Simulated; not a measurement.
# Bi4Pr2Au2, PBE: a self-consistent calculation at fixed positions

Program: an electronic-structure code (development build), plane waves with its own PAW datasets. The cell is strained, with displaced atoms. It was generated, and needn't be a real material.

## Input

Lengths are in Å, energies in eV and positions fractional. Keys for the starting density, mixing and convergence are left out.

```yaml
crystal:
  lattice:
    - [4.687965, 0.012803, 0.0412]
    - [0.012803, 4.645731, -0.064782]
    - [0.087938, -0.138273, 9.871998]
  atoms:
    - { symbol: Bi, position: [0.198367, 0.292901, 0.811079] }
    - { symbol: Bi, position: [0.780664, 0.756228, 0.177611] }
    - { symbol: Pr, position: [0.787851, 0.676133, 0.742136] }
    - { symbol: Pr, position: [0.262587, 0.263591, 0.24637] }
    - { symbol: Bi, position: [0.737329, 0.275669, 0.513896] }
    - { symbol: Bi, position: [0.296274, 0.787956, 0.543439] }
    - { symbol: Au, position: [0.728074, 0.269085, 0.003861] }
    - { symbol: Au, position: [0.252693, 0.689911, 0.974264] }
kpoints:
  mp_grid: { grid: [4, 4, 2], shift: [0.5, 0.5, 0.0] }
magnetization:
  spin_polarized: false
scf:
  occupations: { method: fermi_dirac }
  lower_state_search: "off"
hamiltonian:
  pseudopotentials: { kind: paw }
  xc: pbe
basis:
  ecutwfc: 420
```

## Result

- Free energy: -89754.8593 eV per cell, -11219.3574 eV per atom (its zero depends on the PAW datasets)
- Energy extrapolated to zero smearing: -89754.4170 eV per cell
- Valence electrons: 124
- k-points at the start of the run: 16
- Spin: not polarised

Electrons near each atom are the smooth valence density's integral over a sphere (radii in Å: Bi 1.40, Pr 1.40, Au 1.40). The spheres may overlap, only waves up to 11 Å⁻¹ are summed, and the values aren't ionic charges.

| Atom | Electrons |
|---|---|
| Bi 1 | 13.15 |
| Bi 2 | 12.91 |
| Pr 3 | 10.64 |
| Pr 4 | 10.37 |
| Bi 5 | 12.95 |
| Bi 6 | 12.94 |
| Au 7 | 17.86 |
| Au 8 | 17.98 |

Long-wave Fourier components of the smooth valence density, as its integral over the cell times exp(-iG·r), in electrons:

| h k l | d, Å | Re | Im |
|---|---|---|---|
| 0 0 1 | 9.868 | 19.6 | 7.89 |
| 0 0 2 | 4.934 | 18.2 | -6.18 |
| 1 0 0 | 4.687 | 0.65 | 0.56 |
| 0 1 0 | 4.644 | -13.9 | -1.58 |
| 1 0 1 | 4.263 | 10.7 | 2.56 |
| 0 1 -1 | 4.248 | -7.65 | 5.98 |
| 1 0 -1 | 4.205 | -3.61 | -3.51 |
| 0 1 1 | 4.157 | -9.27 | -6.62 |
| 0 1 -2 | 3.430 | -12.5 | 2.55 |
| 1 0 2 | 3.429 | 6.04 | 4.89 |
| 1 0 -2 | 3.369 | -23.8 | 0.90 |
| 0 1 2 | 3.336 | 10.9 | -5.04 |
| 1 1 0 | 3.309 | 11.2 | 0.70 |
| 1 -1 0 | 3.289 | -14.3 | -0.57 |

This state isn't known to be the ground state.
